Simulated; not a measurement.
# Al6Li3, revPBE: a self-consistent calculation at fixed positions

Program: an electronic-structure code (development build), plane waves with its own PAW datasets. The cell is a known structure type with other elements put in, at an estimated volume. It was generated, and needn't be a real material.

## Input

Lengths are in Å, energies in eV and positions fractional. Keys for the starting density, mixing and convergence are left out.

```yaml
crystal:
  lattice:
    - [2.597049, 4.498207, 0.0]
    - [-2.597038, 4.498207, 0.0]
    - [0.0, 0.0, 4.833871]
  atoms:
    - { symbol: Al, position: [0.333, 0.667, 0.2491] }
    - { symbol: Al, position: [0.0, 0.333, 0.2491] }
    - { symbol: Al, position: [0.667, 0.0, 0.2491] }
    - { symbol: Al, position: [0.0, 0.667, 0.7509] }
    - { symbol: Al, position: [0.667, 0.333, 0.7509] }
    - { symbol: Al, position: [0.333, 0.0, 0.7509] }
    - { symbol: Li, position: [0.3333, 0.3334, 0.5] }
    - { symbol: Li, position: [0.6667, 0.6666, 0.5] }
    - { symbol: Li, position: [0.0, 0.0, 0.0] }
kpoints:
  mp_grid: { grid: [4, 4, 4], shift: [0.0, 0.0, 0.0] }
magnetization:
  spin_polarized: false
scf:
  occupations: { method: fermi_dirac, width: 0.0516 }
  lower_state_search: "off"
hamiltonian:
  pseudopotentials: { kind: paw }
  xc: revpbe
basis:
  ecutwfc: 420
```

## Result

- Free energy: -3843.2464 eV per cell, -427.0274 eV per atom (its zero depends on the PAW datasets)
- Energy extrapolated to zero smearing: -3843.2235 eV per cell
- Valence electrons: 27
- k-points at the start of the run: 24
- Spin: not polarised

Electrons near each atom are the smooth valence density's integral over a sphere (radii in Å: Al 1.40, Li 1.40). The spheres may overlap, only waves up to 11 Å⁻¹ are summed, and the values aren't ionic charges.

| Atom | Electrons |
|---|---|
| Al 1 | 2.27 |
| Al 2 | 2.27 |
| Al 3 | 2.27 |
| Al 4 | 2.27 |
| Al 5 | 2.27 |
| Al 6 | 2.27 |
| Li 7 | 4.31 |
| Li 8 | 4.31 |
| Li 9 | 4.38 |

Long-wave Fourier components of the smooth valence density, as its integral over the cell times exp(-iG·r), in electrons:

| h k l | d, Å | Re | Im |
|---|---|---|---|
| 0 0 1 | 4.834 | -2.39 | 0.00 |
| 1 1 0 | 4.498 | 0.04 | 0.00 |
| 1 0 0 | 4.498 | 0.04 | 0.00 |
| 0 1 0 | 4.498 | 0.04 | 0.00 |
| 1 0 1 | 3.293 | 4.15 | 0.00 |
| 1 0 -1 | 3.293 | 4.15 | 0.00 |
| 1 1 1 | 3.293 | 4.15 | 0.00 |
| 1 1 -1 | 3.293 | 4.15 | 0.00 |
| 0 1 1 | 3.293 | 4.15 | 0.00 |
| 0 1 -1 | 3.293 | 4.15 | 0.00 |
| 2 1 0 | 2.597 | 4.72 | 0.00 |
| 1 2 0 | 2.597 | 4.72 | 0.00 |
| 1 -1 0 | 2.597 | 4.72 | 0.00 |
| 0 0 2 | 2.417 | 4.69 | 0.00 |

This state isn't known to be the ground state.
